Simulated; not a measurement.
# Mg2Mo2N4, a composed functional: a self-consistent calculation at fixed positions

Program: an electronic-structure code (development build), plane waves with its own PAW datasets. The cell is a slab in vacuum. It was generated, and needn't be a real material.

## Input

Lengths are in Å, energies in eV and positions fractional. Keys for the starting density, mixing and convergence are left out.

```yaml
crystal:
  lattice:
    - [2.99268, 0.0, 0.0]
    - [-0.028624, 10.84951, 0.0]
    - [0.0, 0.0, 14.118758]
  atoms:
    - { symbol: Mg, position: [0.926997, 0.99887, 0.031375] }
    - { symbol: Mg, position: [0.905331, 0.496736, 0.02691] }
    - { symbol: Mo, position: [0.428996, 0.756275, 0.090626] }
    - { symbol: Mo, position: [0.906118, 0.256309, 0.153836] }
    - { symbol: "N", position: [0.431519, 0.136665, 0.089617] }
    - { symbol: "N", position: [0.923561, 0.639342, 0.154057] }
    - { symbol: "N", position: [0.443359, 0.359237, 0.088952] }
    - { symbol: "N", position: [0.907249, 0.860863, 0.154743] }
kpoints:
  mp_grid: { grid: [6, 2, 1], shift: [0.5, 0.0, 0.0] }
magnetization:
  spin_polarized: false
scf:
  occupations: { method: gaussian, width: 0.0874 }
  lower_state_search: "off"
hamiltonian:
  pseudopotentials: { kind: paw }
  xc: { exchange: b88, correlation: lda }
basis:
  ecutwfc: 420
```

## Result

- Free energy: -15474.2787 eV per cell, -1934.2848 eV per atom (its zero depends on the PAW datasets)
- Energy extrapolated to zero smearing: -15474.2679 eV per cell
- Valence electrons: 68
- k-points at the start of the run: 6
- Spin: not polarised

Electrons near each atom are the smooth valence density's integral over a sphere (radii in Å: Mg 1.40, Mo 1.40, N 1.02). The spheres may overlap, only waves up to 11 Å⁻¹ are summed, and the values aren't ionic charges.

| Atom | Electrons |
|---|---|
| Mg 1 | 8.92 |
| Mg 2 | 8.88 |
| Mo 3 | 12.68 |
| Mo 4 | 12.63 |
| N 5 | 4.71 |
| N 6 | 4.59 |
| N 7 | 4.79 |
| N 8 | 4.67 |

Long-wave Fourier components of the smooth valence density, as its integral over the cell times exp(-iG·r), in electrons:

| h k l | d, Å | Re | Im |
|---|---|---|---|
| 0 0 1 | 14.119 | 52.1 | -35.5 |
| 0 1 0 | 10.850 | 0.11 | 0.07 |
| 0 1 1 | 8.603 | -1.21 | 1.11 |
| 0 1 -1 | 8.603 | 1.54 | 1.49 |
| 0 0 2 | 7.059 | 18.4 | -46.6 |
| 0 1 2 | 5.917 | -0.09 | 2.59 |
| 0 1 -2 | 5.917 | 0.45 | 3.66 |
| 0 2 0 | 5.425 | -8.46 | 2.20 |
| 0 2 1 | 5.064 | 0.09 | 15.3 |
| 0 2 -1 | 5.064 | -2.32 | -12.0 |
| 0 0 3 | 4.706 | -6.96 | -32.5 |
| 0 1 3 | 4.318 | 2.27 | 1.87 |
| 0 1 -3 | 4.318 | -2.39 | 3.73 |
| 0 2 2 | 4.301 | 15.6 | 15.7 |

This state isn't known to be the ground state.
